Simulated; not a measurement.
# Gd2W3Ge3, a composed functional: a self-consistent calculation at fixed positions

Program: an electronic-structure code (development build), plane waves with its own PAW datasets. The cell is a crystal's, with a point defect. It was generated, and needn't be a real material.

## Input

Lengths are in Å, energies in eV and positions fractional. Keys for the starting density, mixing and convergence are left out.

```yaml
crystal:
  lattice:
    - [7.031325, -0.042419, 0.006328]
    - [-3.552398, 6.061496, 0.008566]
    - [0.003739, 0.008003, 4.156606]
  atoms:
    - { symbol: Gd, position: [0.565277, 0.569531, 0.98939] }
    - { symbol: Gd, position: [0.99519, 0.422412, 0.964112] }
    - { symbol: W, position: [0.760124, 0.006615, 0.485259] }
    - { symbol: W, position: [0.248671, 0.252891, 0.483086] }
    - { symbol: W, position: [0.989929, 0.732755, 0.481946] }
    - { symbol: Ge, position: [0.662433, 0.331318, 0.496804] }
    - { symbol: Ge, position: [0.33469, 0.665257, 0.503638] }
    - { symbol: Ge, position: [0.000751, 0.999557, 0.986344] }
kpoints:
  mp_grid: { grid: [3, 3, 4], shift: [0.5, 0.5, 0.5] }
magnetization:
  spin_polarized: false
scf:
  occupations: { method: fermi_dirac }
  lower_state_search: standard
hamiltonian:
  pseudopotentials: { kind: paw }
  xc: { exchange: r2scan, correlation: pbe }
basis:
  ecutwfc: 500
```

## Result

- Free energy: -62762.6362 eV per cell, -7845.3295 eV per atom (its zero depends on the PAW datasets)
- Energy extrapolated to zero smearing: -62762.4599 eV per cell
- Valence electrons: 120
- k-points at the start of the run: 18
- Spin: not polarised

Electrons near each atom are the smooth valence density's integral over a sphere (radii in Å: Gd 1.40, W 1.40, Ge 1.40). The spheres may overlap, only waves up to 11 Å⁻¹ are summed, and the values aren't ionic charges.

| Atom | Electrons |
|---|---|
| Gd 1 | 15.95 |
| Gd 2 | 15.97 |
| W 3 | 12.19 |
| W 4 | 12.31 |
| W 5 | 12.26 |
| Ge 6 | 13.23 |
| Ge 7 | 13.18 |
| Ge 8 | 13.18 |

Long-wave Fourier components of the smooth valence density, as its integral over the cell times exp(-iG·r), in electrons:

| h k l | d, Å | Re | Im |
|---|---|---|---|
| 1 -1 0 | 6.109 | 13.4 | 7.46 |
| 1 0 0 | 6.045 | 13.4 | 7.12 |
| 0 1 0 | 6.040 | -17.2 | -1.36 |
| 0 0 1 | 4.157 | -14.5 | 1.82 |
| 2 -1 0 | 3.515 | 1.82 | -6.81 |
| 1 -2 0 | 3.513 | 18.8 | 3.07 |
| 1 1 0 | 3.476 | 19.8 | 2.49 |
| 1 -1 -1 | 3.437 | 15.4 | 6.49 |
| 1 -1 1 | 3.436 | 12.0 | 3.32 |
| 1 0 1 | 3.431 | 12.7 | 6.22 |
| 0 1 1 | 3.430 | -6.39 | -2.65 |
| 1 0 -1 | 3.419 | 12.8 | 2.64 |
| 0 1 -1 | 3.418 | -7.41 | 2.94 |
| 2 -2 0 | 3.054 | 9.25 | -6.30 |

This state isn't known to be the ground state.
